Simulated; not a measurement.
# C4PrZn4, r2SCAN: a self-consistent calculation at fixed positions

Program: an electronic-structure code (development build), plane waves with its own PAW datasets. The cell is a crystal's, with a point defect. It was generated, and needn't be a real material.

## Input

Lengths are in Å, energies in eV and positions fractional. Keys for the starting density, mixing and convergence are left out.

```yaml
crystal:
  lattice:
    - [5.733706, 0.037874, 0.039083]
    - [0.037874, 5.837208, -0.031945]
    - [0.027706, -0.022646, 4.1316]
  atoms:
    - { symbol: C, position: [0.140982, 0.66639, 0.53804] }
    - { symbol: C, position: [0.348971, 0.156024, 0.499668] }
    - { symbol: C, position: [0.830631, 0.359618, 0.536134] }
    - { symbol: C, position: [0.667067, 0.852279, 0.527369] }
    - { symbol: Pr, position: [0.496562, 0.489404, 0.963827] }
    - { symbol: Zn, position: [0.369882, 0.840493, 0.497117] }
    - { symbol: Zn, position: [0.150319, 0.378346, 0.509334] }
    - { symbol: Zn, position: [0.626808, 0.125213, 0.483768] }
    - { symbol: Zn, position: [0.868401, 0.632061, 0.490157] }
kpoints:
  mp_grid: { grid: [3, 3, 4], shift: [0.5, 0.0, 0.0] }
magnetization:
  spin_polarized: false
scf:
  occupations: { method: fermi_dirac, width: 0.1288 }
  lower_state_search: standard
hamiltonian:
  pseudopotentials: { kind: paw }
  xc: r2scan
basis:
  ecutwfc: 500
```

## Result

- Free energy: -21236.9630 eV per cell, -2359.6626 eV per atom (its zero depends on the PAW datasets)
- Energy extrapolated to zero smearing: -21236.6946 eV per cell
- Valence electrons: 77
- k-points at the start of the run: 19
- Spin: not polarised

Electrons near each atom are the smooth valence density's integral over a sphere (radii in Å: C 1.06, Pr 1.40, Zn 1.40). The spheres may overlap, only waves up to 11 Å⁻¹ are summed, and the values aren't ionic charges.

| Atom | Electrons |
|---|---|
| C 1 | 4.50 |
| C 2 | 4.31 |
| C 3 | 4.19 |
| C 4 | 4.38 |
| Pr 5 | 10.42 |
| Zn 6 | 13.12 |
| Zn 7 | 13.17 |
| Zn 8 | 13.52 |
| Zn 9 | 13.76 |

Long-wave Fourier components of the smooth valence density, as its integral over the cell times exp(-iG·r), in electrons:

| h k l | d, Å | Re | Im |
|---|---|---|---|
| 0 1 0 | 5.837 | -11.4 | 1.48 |
| 1 0 0 | 5.733 | -10.9 | -0.64 |
| 0 0 1 | 4.131 | -43.2 | 2.68 |
| 1 1 0 | 4.117 | -12.6 | 3.26 |
| 1 -1 0 | 4.063 | -12.8 | 0.34 |
| 0 1 -1 | 3.390 | -4.84 | 0.50 |
| 1 0 1 | 3.373 | -4.26 | -0.01 |
| 0 1 1 | 3.354 | -5.01 | -4.86 |
| 1 0 -1 | 3.330 | -6.03 | 0.70 |
| 1 -1 1 | 2.922 | 21.3 | 0.33 |
| 1 1 1 | 2.919 | 22.8 | -0.42 |
| 0 2 0 | 2.918 | -1.80 | 0.34 |
| 1 1 -1 | 2.913 | 21.9 | -2.87 |
| 1 -1 -1 | 2.872 | 23.2 | -2.26 |

This state isn't known to be the ground state.
